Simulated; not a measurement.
# ScAu2InPb3Hf, a composed functional: a self-consistent calculation at fixed positions

Program: an electronic-structure code (development build), plane waves with its own PAW datasets. The cell is a stack of two films. It was generated, and needn't be a real material.

## Input

Lengths are in Å, energies in eV and positions fractional. Keys for the starting density, mixing and convergence are left out.

```yaml
crystal:
  lattice:
    - [4.679295, 0.051341, -0.030418]
    - [-0.051341, -4.790546, 0.02432]
    - [-0.058388, -0.046684, 9.320942]
  atoms:
    - { symbol: Sc, position: [0.121304, 0.537303, 0.263035] }
    - { symbol: Au, position: [0.585741, 0.530168, 0.081293] }
    - { symbol: Au, position: [0.118247, 0.033452, 0.094556] }
    - { symbol: In, position: [0.638497, 0.014351, 0.276466] }
    - { symbol: Pb, position: [0.879398, 0.702184, 0.557761] }
    - { symbol: Pb, position: [0.382535, 0.173939, 0.548645] }
    - { symbol: Pb, position: [0.860522, 0.174199, 0.813066] }
    - { symbol: Hf, position: [0.38645, 0.62489, 0.80355] }
kpoints:
  mp_grid: { grid: [4, 4, 2], shift: [0.5, 0.0, 0.5] }
magnetization:
  spin_polarized: false
scf:
  occupations: { method: fermi_dirac }
  lower_state_search: "off"
hamiltonian:
  pseudopotentials: { kind: paw }
  xc: { exchange: r2scan, correlation: pbe }
basis:
  ecutwfc: 500
```

## Result

- Free energy: -85563.3878 eV per cell, -10695.4235 eV per atom (its zero depends on the PAW datasets)
- Energy extrapolated to zero smearing: -85563.3069 eV per cell
- Valence electrons: 130
- k-points at the start of the run: 16
- Spin: not polarised

Electrons near each atom are the smooth valence density's integral over a sphere (radii in Å: Sc 1.40, Au 1.40, In 1.40, Pb 1.40, Hf 1.40). The spheres may overlap, only waves up to 11 Å⁻¹ are summed, and the values aren't ionic charges.

| Atom | Electrons |
|---|---|
| Sc 1 | 9.35 |
| Au 2 | 17.86 |
| Au 3 | 17.83 |
| In 4 | 11.43 |
| Pb 5 | 12.08 |
| Pb 6 | 12.06 |
| Pb 7 | 12.04 |
| Hf 8 | 23.65 |

Long-wave Fourier components of the smooth valence density, as its integral over the cell times exp(-iG·r), in electrons:

| h k l | d, Å | Re | Im |
|---|---|---|---|
| 0 0 1 | 9.320 | 16.5 | 2.74 |
| 0 1 0 | 4.790 | -6.80 | 7.27 |
| 1 0 0 | 4.678 | -12.0 | -6.32 |
| 0 0 2 | 4.660 | -11.6 | -15.0 |
| 0 1 1 | 4.277 | -12.1 | -11.3 |
| 0 1 -1 | 4.243 | -0.61 | 12.9 |
| 1 0 -1 | 4.202 | -9.15 | 4.08 |
| 1 0 1 | 4.160 | 1.25 | -12.0 |
| 1 -1 0 | 3.383 | 15.6 | 8.80 |
| 0 1 2 | 3.357 | 3.49 | -10.8 |
| 0 1 -2 | 3.324 | 7.79 | -0.41 |
| 1 0 -2 | 3.322 | 4.88 | 9.16 |
| 1 1 0 | 3.311 | 19.9 | -2.64 |
| 1 0 2 | 3.281 | 4.22 | -2.17 |

This state isn't known to be the ground state.
